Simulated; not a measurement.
# NBiCa3, r2SCAN: a self-consistent calculation at fixed positions

Program: an electronic-structure code (development build), plane waves with its own PAW datasets. The cell is a known structure type with other elements put in, at an estimated volume, with no exact symmetry. It was generated, and needn't be a real material.

## Input

Lengths are in Å, energies in eV and positions fractional. Keys for the starting density, mixing and convergence are left out.

```yaml
crystal:
  lattice:
    - [4.83280667, 0.07076247, 0.10949652]
    - [0.07076247, 4.88674534, -0.05305095]
    - [0.10949652, -0.05305095, 5.05237095]
  atoms:
    - { symbol: "N", position: [0.544133, 0.528054, 0.473002] }
    - { symbol: Bi, position: [0.946843, 0.991265, 0.040565] }
    - { symbol: Ca, position: [0.051372, 0.515155, 0.500376] }
    - { symbol: Ca, position: [0.425605, 0.01826, 0.490768] }
    - { symbol: Ca, position: [0.501308, 0.494326, 0.964103] }
kpoints:
  mp_grid: { grid: [4, 4, 4], shift: [0.5, 0.5, 0.5] }
magnetization:
  spin_polarized: false
scf:
  occupations: { method: gaussian, width: 0.0121 }
  lower_state_search: "off"
hamiltonian:
  pseudopotentials: { kind: paw }
  xc: r2scan
basis:
  ecutwfc: 500
```

## Result

- Free energy: -18265.7784 eV per cell, -3653.1557 eV per atom (its zero depends on the PAW datasets)
- Energy extrapolated to zero smearing: -18265.7784 eV per cell
- Valence electrons: 50
- k-points at the start of the run: 32
- Spin: not polarised

Electrons near each atom are the smooth valence density's integral over a sphere (radii in Å: N 1.02, Bi 1.40, Ca 1.40). The spheres may overlap, only waves up to 11 Å⁻¹ are summed, and the values aren't ionic charges.

| Atom | Electrons |
|---|---|
| N 1 | 4.74 |
| Bi 2 | 13.02 |
| Ca 3 | 8.55 |
| Ca 4 | 8.51 |
| Ca 5 | 8.47 |

Long-wave Fourier components of the smooth valence density, as the integral over the cell of the density times exp(-iG·r), in electrons:

| h k l | d, Å | Re | Im |
|---|---|---|---|
| 0 0 1 | 5.048 | -1.08 | -2.49 |
| 0 1 0 | 4.884 | -0.60 | 1.05 |
| 1 0 0 | 4.828 | -0.68 | -0.69 |
| 1 0 1 | 3.570 | 6.77 | 4.16 |
| 0 1 -1 | 3.550 | 6.68 | 3.17 |
| 1 1 0 | 3.486 | 6.88 | 2.27 |
| 0 1 1 | 3.471 | 7.01 | -3.74 |
| 1 0 -1 | 3.413 | 4.95 | 9.14 |
| 1 -1 0 | 3.384 | 7.59 | -0.19 |
| 1 1 1 | 2.891 | 19.4 | 3.29 |
| 1 -1 1 | 2.873 | 19.0 | 2.93 |
| 1 1 -1 | 2.847 | 18.5 | 4.75 |
| 1 -1 -1 | 2.752 | 17.6 | 4.52 |
| 0 0 2 | 2.524 | 22.2 | 0.50 |

This state isn't known to be the ground state.
